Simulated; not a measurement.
# AuLu, PBE: a self-consistent calculation at fixed positions

Program: an electronic-structure code (development build), plane waves with its own PAW datasets. The cell matches entry 1510226 of the Crystallography Open Database, at 1.042 times its volume per atom.

## Input

Lengths are in Å, energies in eV and positions fractional. Keys for the starting density, mixing and convergence are left out.

```yaml
crystal:
  lattice:
    - [3.54397, 0.0, 0.0]
    - [0.0, 3.54397, 0.0]
    - [0.0, 0.0, 3.54397]
  atoms:
    - { symbol: Au, position: [0.0, 0.0, 0.0] }
    - { symbol: Lu, position: [0.5, 0.5, 0.5] }
kpoints:
  mp_grid: { grid: [5, 5, 5], shift: [0.5, 0.5, 0.5] }
magnetization:
  spin_polarized: false
scf:
  occupations: { method: fermi_dirac }
  lower_state_search: "off"
hamiltonian:
  pseudopotentials: { kind: paw }
  xc: pbe
basis:
  ecutwfc: 420
```

## Result

- Free energy: -27883.4306 eV per cell, -13941.7153 eV per atom (its zero depends on the PAW datasets)
- Energy extrapolated to zero smearing: -27883.4065 eV per cell
- Valence electrons: 44
- k-points at the start of the run: 10
- Spin: not polarised

Electrons near each atom are the smooth valence density's integral over a sphere (radii in Å: Au 1.40, Lu 1.40). The spheres may overlap, only waves up to 11 Å⁻¹ are summed, and the values aren't ionic charges.

| Atom | Electrons |
|---|---|
| Au 1 | 17.92 |
| Lu 2 | 22.83 |

Long-wave Fourier components of the smooth valence density, as its integral over the cell times exp(-iG·r), in electrons:

| h k l | d, Å | Re | Im |
|---|---|---|---|
| 0 0 1 | 3.544 | -5.35 | 0.00 |
| 0 1 0 | 3.544 | -5.35 | 0.00 |
| 1 0 0 | 3.544 | -5.35 | 0.00 |
| 0 1 1 | 2.506 | 24.9 | 0.00 |
| 0 1 -1 | 2.506 | 24.9 | 0.00 |
| 1 0 1 | 2.506 | 24.9 | 0.00 |
| 1 0 -1 | 2.506 | 24.9 | 0.00 |
| 1 1 0 | 2.506 | 24.9 | 0.00 |
| 1 -1 0 | 2.506 | 24.9 | 0.00 |
| 1 1 1 | 2.046 | -5.69 | 0.00 |
| 1 1 -1 | 2.046 | -5.69 | 0.00 |
| 1 -1 1 | 2.046 | -5.69 | 0.00 |
| 1 -1 -1 | 2.046 | -5.69 | 0.00 |
| 0 0 2 | 1.772 | 16.5 | 0.00 |

This state isn't known to be the ground state.
